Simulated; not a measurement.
# Ru3Na, PBEsol: a self-consistent calculation at fixed positions

Program: an electronic-structure code (development build), plane waves with its own PAW datasets. The cell is a known structure type with other elements put in, then strained and with its atoms displaced. It was generated, and needn't be a real material.

## Input

Lengths are in Å, energies in eV and positions fractional. Keys for the starting density, mixing and convergence are left out.

```yaml
crystal:
  lattice:
    - [4.136082, -0.002597, 0.00203]
    - [-0.002597, 4.137552, 0.002756]
    - [0.00203, 0.002756, 4.139624]
  atoms:
    - { symbol: Ru, position: [0.993667, 0.495167, 0.503819] }
    - { symbol: Ru, position: [0.495976, 0.991922, 0.495474] }
    - { symbol: Ru, position: [0.50142, 0.488779, 0.004101] }
    - { symbol: Na, position: [0.994642, 0.005345, 0.988219] }
kpoints:
  mp_grid: { grid: [4, 4, 4], shift: [0.0, 0.0, 0.5] }
magnetization:
  spin_polarized: false
scf:
  occupations: { method: fermi_dirac }
  lower_state_search: "off"
hamiltonian:
  pseudopotentials: { kind: paw }
  xc: pbesol
basis:
  ecutwfc: 420
```

## Result

- Free energy: -18919.9342 eV per cell, -4729.9835 eV per atom (its zero depends on the PAW datasets)
- Energy extrapolated to zero smearing: -18919.7751 eV per cell
- Valence electrons: 57
- k-points at the start of the run: 32
- Spin: not polarised

Electrons near each atom are the smooth valence density's integral over a sphere (radii in Å: Ru 1.40, Na 1.40). The spheres may overlap, only waves up to 11 Å⁻¹ are summed, and the values aren't ionic charges.

| Atom | Electrons |
|---|---|
| Ru 1 | 14.76 |
| Ru 2 | 14.76 |
| Ru 3 | 14.76 |
| Na 4 | 8.66 |

Long-wave Fourier components of the smooth valence density, as its integral over the cell times exp(-iG·r), in electrons:

| h k l | d, Å | Re | Im |
|---|---|---|---|
| 0 0 1 | 4.140 | -4.55 | 0.19 |
| 0 1 0 | 4.138 | -4.52 | -0.86 |
| 1 0 0 | 4.136 | -4.55 | 0.54 |
| 0 1 1 | 2.928 | -2.72 | -0.84 |
| 1 0 1 | 2.927 | -2.80 | 1.39 |
| 1 -1 0 | 2.927 | -2.79 | -0.16 |
| 0 1 -1 | 2.925 | -2.75 | -1.31 |
| 1 0 -1 | 2.925 | -2.73 | -1.06 |
| 1 1 0 | 2.923 | -2.71 | -0.79 |
| 1 -1 -1 | 2.390 | 28.3 | -0.60 |
| 1 1 1 | 2.390 | 28.3 | 1.83 |
| 1 -1 1 | 2.390 | 28.2 | -0.04 |
| 1 1 -1 | 2.386 | 28.2 | 1.26 |
| 0 0 2 | 2.070 | 23.6 | 0.54 |

This state isn't known to be the ground state.
